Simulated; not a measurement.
# Tl4Pb2CdS9, PBE: a self-consistent calculation at fixed positions

Program: an electronic-structure code (development build), plane waves with its own PAW datasets. The cell is a known structure type with other elements put in, at an estimated volume. It was generated, and needn't be a real material.

## Input

Lengths are in Å, energies in eV and positions fractional. Keys for the starting density, mixing and convergence are left out.

```yaml
crystal:
  lattice:
    - [0.0, 4.044263, 0.0]
    - [6.632552, -2.022132, 0.0]
    - [2.618618, 0.0, -15.050538]
  atoms:
    - { symbol: Tl, position: [0.74841, 0.49682, 0.87418] }
    - { symbol: Tl, position: [0.25159, 0.50318, 0.12582] }
    - { symbol: Tl, position: [0.34673, 0.69346, 0.56472] }
    - { symbol: Tl, position: [0.65327, 0.30654, 0.43528] }
    - { symbol: Pb, position: [0.04613, 0.09226, 0.68288] }
    - { symbol: Pb, position: [0.95387, 0.90774, 0.31712] }
    - { symbol: Cd, position: [0.0, 0.0, 0.0] }
    - { symbol: S, position: [0.6358, 0.2716, 0.0361] }
    - { symbol: S, position: [0.3642, 0.7284, 0.9639] }
    - { symbol: S, position: [0.1138, 0.2276, 0.844] }
    - { symbol: S, position: [0.8862, 0.7724, 0.156] }
    - { symbol: S, position: [0.0, 0.0, 0.5] }
    - { symbol: S, position: [0.7064, 0.4128, 0.6146] }
    - { symbol: S, position: [0.2936, 0.5872, 0.3854] }
    - { symbol: S, position: [0.4085, 0.817, 0.7266] }
    - { symbol: S, position: [0.5915, 0.183, 0.2734] }
kpoints:
  mp_grid: { grid: [5, 3, 2], shift: [0.5, 0.5, 0.5] }
magnetization:
  spin_polarized: false
scf:
  occupations: { method: fermi_dirac }
  lower_state_search: "off"
hamiltonian:
  pseudopotentials: { kind: paw }
  xc: pbe
basis:
  ecutwfc: 420
```

## Result

- Free energy: -85964.7209 eV per cell, -5372.7951 eV per atom (its zero depends on the PAW datasets)
- Energy extrapolated to zero smearing: -85964.6290 eV per cell
- Valence electrons: 154
- k-points at the start of the run: 15
- Spin: not polarised

Electrons near each atom are the smooth valence density's integral over a sphere (radii in Å: Tl 1.40, Pb 1.40, Cd 1.40, S 1.32). The spheres may overlap, only waves up to 11 Å⁻¹ are summed, and the values aren't ionic charges.

| Atom | Electrons |
|---|---|
| Tl 1 | 11.13 |
| Tl 2 | 11.13 |
| Tl 3 | 11.16 |
| Tl 4 | 11.16 |
| Pb 5 | 11.91 |
| Pb 6 | 11.91 |
| Cd 7 | 18.62 |
| S 8 | 5.16 |
| S 9 | 5.16 |
| S 10 | 5.19 |
| S 11 | 5.19 |
| S 12 | 5.19 |
| S 13 | 5.17 |
| S 14 | 5.17 |
| S 15 | 5.17 |
| S 16 | 5.17 |

Long-wave Fourier components of the smooth valence density, as its integral over the cell times exp(-iG·r), in electrons:

| h k l | d, Å | Re | Im |
|---|---|---|---|
| 0 0 1 | 15.050 | 4.68 | 0.00 |
| 0 0 2 | 7.525 | 19.7 | 0.00 |
| 0 1 0 | 6.534 | 8.72 | 0.00 |
| 0 1 1 | 6.409 | 6.13 | 0.00 |
| 0 1 -1 | 5.651 | -2.18 | 0.00 |
| 0 1 2 | 5.415 | 6.15 | 0.00 |
| 0 0 3 | 5.017 | 18.8 | 0.00 |
| 0 1 -2 | 4.562 | -7.65 | 0.00 |
| 0 1 3 | 4.356 | 26.5 | 0.00 |
| 1 0 0 | 3.864 | 19.3 | 0.00 |
| 1 -1 0 | 3.864 | 19.3 | 0.00 |
| 1 0 1 | 3.789 | 16.7 | 0.00 |
| 1 -1 -1 | 3.789 | 16.7 | 0.00 |
| 0 0 4 | 3.763 | -2.71 | 0.00 |

This state isn't known to be the ground state.
